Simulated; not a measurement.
# C4La2B4, a composed functional: a self-consistent calculation at fixed positions

Program: an electronic-structure code (development build), plane waves with its own PAW datasets. The cell is a slab in vacuum. It was generated, and needn't be a real material.

## Input

Lengths are in Å, energies in eV and positions fractional. Keys for the starting density, mixing and convergence are left out.

```yaml
crystal:
  lattice:
    - [3.956918, 0.0, 0.0]
    - [0.015609, 8.171474, 0.0]
    - [0.0, 0.0, 15.655192]
  atoms:
    - { symbol: C, position: [0.527586, 0.249107, 0.131108] }
    - { symbol: C, position: [0.843817, 0.756412, 0.216946] }
    - { symbol: C, position: [0.493654, 0.247263, 0.044404] }
    - { symbol: C, position: [0.180113, 0.755036, 0.218707] }
    - { symbol: La, position: [0.980604, 0.005531, 0.087392] }
    - { symbol: La, position: [0.032978, 0.495809, 0.089683] }
    - { symbol: B, position: [0.245197, 0.250897, 0.21857] }
    - { symbol: B, position: [0.5329, 0.749092, 0.151144] }
    - { symbol: B, position: [0.787967, 0.255251, 0.219744] }
    - { symbol: B, position: [0.484493, 0.749031, 0.023612] }
kpoints:
  mp_grid: { grid: [5, 3, 1], shift: [0.0, 0.0, 0.0] }
magnetization:
  spin_polarized: false
scf:
  occupations: { method: gaussian, width: 0.0198 }
  lower_state_search: "off"
hamiltonian:
  pseudopotentials: { kind: paw }
  xc: { exchange: r2scan, correlation: pbe }
basis:
  ecutwfc: 500
```

## Result

- Free energy: -14152.3996 eV per cell, -1415.2400 eV per atom (its zero depends on the PAW datasets)
- Energy extrapolated to zero smearing: -14152.3979 eV per cell
- Valence electrons: 50
- k-points at the start of the run: 8
- Spin: not polarised

Electrons near each atom are the smooth valence density's integral over a sphere (radii in Å: C 1.06, La 1.40, B 1.15). The spheres may overlap, only waves up to 11 Å⁻¹ are summed, and the values aren't ionic charges.

| Atom | Electrons |
|---|---|
| C 1 | 4.29 |
| C 2 | 4.19 |
| C 3 | 3.98 |
| C 4 | 4.07 |
| La 5 | 8.11 |
| La 6 | 8.11 |
| B 7 | 2.59 |
| B 8 | 3.03 |
| B 9 | 2.65 |
| B 10 | 2.28 |

Long-wave Fourier components of the smooth valence density, as its integral over the cell times exp(-iG·r), in electrons:

| h k l | d, Å | Re | Im |
|---|---|---|---|
| 0 0 1 | 15.655 | 31.4 | -31.2 |
| 0 1 0 | 8.171 | 0.21 | -0.50 |
| 0 0 2 | 7.828 | 0.94 | -30.0 |
| 0 1 1 | 7.244 | 0.71 | -1.90 |
| 0 1 -1 | 7.244 | -0.42 | -1.75 |
| 0 1 2 | 5.653 | -1.70 | -3.26 |
| 0 1 -2 | 5.653 | 1.90 | -3.26 |
| 0 0 3 | 5.218 | -8.07 | -11.7 |
| 0 1 3 | 4.398 | -4.64 | -1.06 |
| 0 1 -3 | 4.398 | 5.08 | -1.14 |
| 0 2 0 | 4.086 | -7.97 | 0.28 |
| 1 0 0 | 3.957 | 4.84 | -0.18 |
| 0 2 1 | 3.953 | 0.25 | 7.78 |
| 0 2 -1 | 3.953 | -0.62 | -8.06 |

This state isn't known to be the ground state.
